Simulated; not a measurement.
# ScN2C2S2, PBE: a self-consistent calculation at fixed positions

Program: an electronic-structure code (development build), plane waves with its own PAW datasets. The cell is a known structure type with other elements put in, then strained and with its atoms displaced. It was generated, and needn't be a real material.

## Input

Lengths are in Å, energies in eV and positions fractional. Keys for the starting density, mixing and convergence are left out.

```yaml
crystal:
  lattice:
    - [0.012325, 3.912594, 0.006169]
    - [5.461358, -1.939096, 0.014697]
    - [1.640861, -0.004303, -6.050729]
  atoms:
    - { symbol: Sc, position: [0.01175, 0.997428, 0.974924] }
    - { symbol: "N", position: [0.861494, 0.711178, 0.827158] }
    - { symbol: "N", position: [0.178864, 0.289221, 0.169494] }
    - { symbol: C, position: [0.762421, 0.522634, 0.776035] }
    - { symbol: C, position: [0.240607, 0.500855, 0.193173] }
    - { symbol: S, position: [0.627559, 0.234031, 0.743846] }
    - { symbol: S, position: [0.349458, 0.738852, 0.276159] }
kpoints:
  mp_grid: { grid: [5, 4, 3], shift: [0.0, 0.5, 0.5] }
magnetization:
  spin_polarized: false
scf:
  occupations: { method: fermi_dirac }
  lower_state_search: "off"
hamiltonian:
  pseudopotentials: { kind: paw }
  xc: pbe
basis:
  ecutwfc: 420
```

## Result

- Free energy: -5210.8954 eV per cell, -744.4136 eV per atom (its zero depends on the PAW datasets)
- Energy extrapolated to zero smearing: -5210.8411 eV per cell
- Valence electrons: 41
- k-points at the start of the run: 30
- Spin: not polarised

Electrons near each atom are the smooth valence density's integral over a sphere (radii in Å: Sc 1.40, N 1.02, C 1.06, S 1.32). The spheres may overlap, only waves up to 11 Å⁻¹ are summed, and the values aren't ionic charges.

| Atom | Electrons |
|---|---|
| Sc 1 | 9.74 |
| N 2 | 5.45 |
| N 3 | 5.24 |
| C 4 | 4.90 |
| C 5 | 4.91 |
| S 6 | 5.76 |
| S 7 | 5.92 |

Long-wave Fourier components of the smooth valence density, as its integral over the cell times exp(-iG·r), in electrons:

| h k l | d, Å | Re | Im |
|---|---|---|---|
| 0 0 1 | 6.056 | 14.2 | 1.69 |
| 0 1 0 | 5.282 | 0.32 | 0.56 |
| 0 1 1 | 4.615 | 6.24 | 1.52 |
| 1 0 0 | 3.677 | 7.48 | -1.42 |
| 1 -1 0 | 3.661 | 7.25 | -1.26 |
| 0 1 -1 | 3.551 | 5.29 | -1.91 |
| 1 0 1 | 3.272 | -5.47 | 0.53 |
| 1 -1 -1 | 3.270 | -3.68 | -1.39 |
| 1 0 -1 | 3.028 | 21.6 | -2.32 |
| 0 0 2 | 3.028 | -6.53 | 1.84 |
| 1 -1 1 | 3.012 | 20.7 | 0.11 |
| 0 1 2 | 2.980 | 3.93 | 2.39 |
| 0 2 1 | 2.689 | 7.66 | 1.04 |
| 0 2 0 | 2.641 | -0.20 | -1.15 |

This state isn't known to be the ground state.
